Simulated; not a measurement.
# Ta3RbSe2, PBE: a self-consistent calculation at fixed positions

Program: an electronic-structure code (development build), plane waves with its own PAW datasets. The cell is a known structure type with other elements put in, then strained and with its atoms displaced. It was generated, and needn't be a real material.

## Input

Lengths are in Å, energies in eV and positions fractional. Keys for the starting density, mixing and convergence are left out.

```yaml
crystal:
  lattice:
    - [5.967219, 0.026177, -0.043353]
    - [-2.960939, 5.147489, 0.017412]
    - [-0.037054, -0.004208, 5.077622]
  atoms:
    - { symbol: Ta, position: [0.493698, 0.953586, 0.068996] }
    - { symbol: Ta, position: [0.056583, 0.545958, 0.999314] }
    - { symbol: Ta, position: [0.490721, 0.489995, 0.985888] }
    - { symbol: Rb, position: [0.957964, 0.945432, 0.544293] }
    - { symbol: Se, position: [0.626472, 0.345719, 0.322586] }
    - { symbol: Se, position: [0.37068, 0.673817, 0.663949] }
kpoints:
  mp_grid: { grid: [4, 4, 4], shift: [0.0, 0.0, 0.5] }
magnetization:
  spin_polarized: false
scf:
  occupations: { method: fermi_dirac }
  lower_state_search: "off"
hamiltonian:
  pseudopotentials: { kind: paw }
  xc: pbe
basis:
  ecutwfc: 420
```

## Result

- Free energy: -43997.2139 eV per cell, -7332.8690 eV per atom (its zero depends on the PAW datasets)
- Energy extrapolated to zero smearing: -43997.1133 eV per cell
- Valence electrons: 80
- k-points at the start of the run: 32
- Spin: not polarised

Electrons near each atom are the smooth valence density's integral over a sphere (radii in Å: Ta 1.40, Rb 1.40, Se 1.40). The spheres may overlap, only waves up to 11 Å⁻¹ are summed, and the values aren't ionic charges.

| Atom | Electrons |
|---|---|
| Ta 1 | 11.36 |
| Ta 2 | 11.32 |
| Ta 3 | 11.64 |
| Rb 4 | 7.52 |
| Se 5 | 15.52 |
| Se 6 | 15.59 |

Long-wave Fourier components of the smooth valence density, as its integral over the cell times exp(-iG·r), in electrons:

| h k l | d, Å | Re | Im |
|---|---|---|---|
| 1 0 0 | 5.185 | -23.5 | -3.05 |
| 0 1 0 | 5.160 | -18.0 | 8.36 |
| 1 -1 0 | 5.146 | -10.2 | 2.15 |
| 0 0 1 | 5.077 | 9.72 | -2.07 |
| 1 0 -1 | 3.652 | -19.4 | -8.86 |
| 1 -1 -1 | 3.636 | 10.7 | -1.78 |
| 0 1 -1 | 3.622 | 10.3 | 2.41 |
| 0 1 1 | 3.616 | -25.0 | 0.02 |
| 1 0 1 | 3.604 | 10.3 | 0.28 |
| 1 -1 1 | 3.593 | -28.2 | 6.04 |
| 1 1 0 | 2.992 | 20.1 | 3.80 |
| 2 -1 0 | 2.983 | 17.1 | 3.33 |
| 1 -2 0 | 2.969 | 18.9 | 6.12 |
| 2 0 0 | 2.593 | 16.8 | -0.88 |

This state isn't known to be the ground state.
